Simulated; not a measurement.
# V8Sb2F4, PBE: a self-consistent calculation at fixed positions

Program: an electronic-structure code (development build), plane waves with its own PAW datasets. The cell is a stack of two films. It was generated, and needn't be a real material.

## Input

Lengths are in Å, energies in eV and positions fractional. Keys for the starting density, mixing and convergence are left out.

```yaml
crystal:
  lattice:
    - [4.715403, -0.043943, 0.153507]
    - [-0.043943, 4.770427, 0.007651]
    - [0.290821, 0.014494, 8.814674]
  atoms:
    - { symbol: V, position: [0.960044, 0.627517, 0.204788] }
    - { symbol: V, position: [0.225007, 0.37756, 0.477663] }
    - { symbol: V, position: [0.464963, 0.629465, 0.206771] }
    - { symbol: V, position: [0.211964, 0.872335, 0.476379] }
    - { symbol: V, position: [0.718431, 0.126057, 0.340951] }
    - { symbol: V, position: [0.719924, 0.123163, 0.063226] }
    - { symbol: Sb, position: [0.71838, 0.63059, 0.471805] }
    - { symbol: Sb, position: [0.214235, 0.129226, 0.20495] }
    - { symbol: F, position: [0.863406, 0.287323, 0.686355] }
    - { symbol: F, position: [0.748905, 0.786197, 0.86035] }
    - { symbol: F, position: [0.255447, 0.673111, 0.684562] }
    - { symbol: F, position: [0.366387, 0.173045, 0.856742] }
    - { symbol: V, position: [0.568257, 0.978427, 0.691454] }
    - { symbol: V, position: [0.069978, 0.477199, 0.863382] }
kpoints:
  mp_grid: { grid: [4, 4, 2], shift: [0.0, 0.5, 0.5] }
magnetization:
  spin_polarized: false
scf:
  occupations: { method: fermi_dirac }
  lower_state_search: "off"
hamiltonian:
  pseudopotentials: { kind: paw }
  xc: pbe
basis:
  ecutwfc: 420
```

## Result

- Free energy: -39498.5713 eV per cell, -2821.3265 eV per atom (its zero depends on the PAW datasets)
- Energy extrapolated to zero smearing: -39498.2659 eV per cell
- Valence electrons: 162
- k-points at the start of the run: 16
- Spin: not polarised

Electrons near each atom are the smooth valence density's integral over a sphere (radii in Å: V 1.40, Sb 1.40, F 0.96). The spheres may overlap, only waves up to 11 Å⁻¹ are summed, and the values aren't ionic charges.

| Atom | Electrons |
|---|---|
| V 1 | 12.60 |
| V 2 | 12.51 |
| V 3 | 12.54 |
| V 4 | 12.71 |
| V 5 | 12.55 |
| V 6 | 12.14 |
| Sb 7 | 13.71 |
| Sb 8 | 13.65 |
| F 9 | 6.72 |
| F 10 | 6.71 |
| F 11 | 6.78 |
| F 12 | 6.73 |
| V 13 | 12.53 |
| V 14 | 12.10 |

Long-wave Fourier components of the smooth valence density, as its integral over the cell times exp(-iG·r), in electrons:

| h k l | d, Å | Re | Im |
|---|---|---|---|
| 0 0 1 | 8.800 | -15.9 | -14.5 |
| 0 1 0 | 4.770 | 0.19 | 0.61 |
| 1 0 0 | 4.707 | -0.13 | 0.54 |
| 0 0 2 | 4.400 | -13.8 | 1.32 |
| 1 0 1 | 4.269 | 4.39 | 5.81 |
| 0 1 1 | 4.201 | 1.98 | -10.0 |
| 0 1 -1 | 4.186 | 3.76 | -9.80 |
| 1 0 -1 | 4.042 | 3.00 | 8.63 |
| 1 -1 0 | 3.382 | -15.4 | 10.8 |
| 1 0 2 | 3.325 | 1.87 | 6.54 |
| 1 1 0 | 3.320 | -20.3 | 5.08 |
| 0 1 2 | 3.241 | 0.02 | -6.25 |
| 0 1 -2 | 3.228 | -5.84 | 5.83 |
| 1 -1 1 | 3.205 | -11.4 | -13.2 |

This state isn't known to be the ground state.
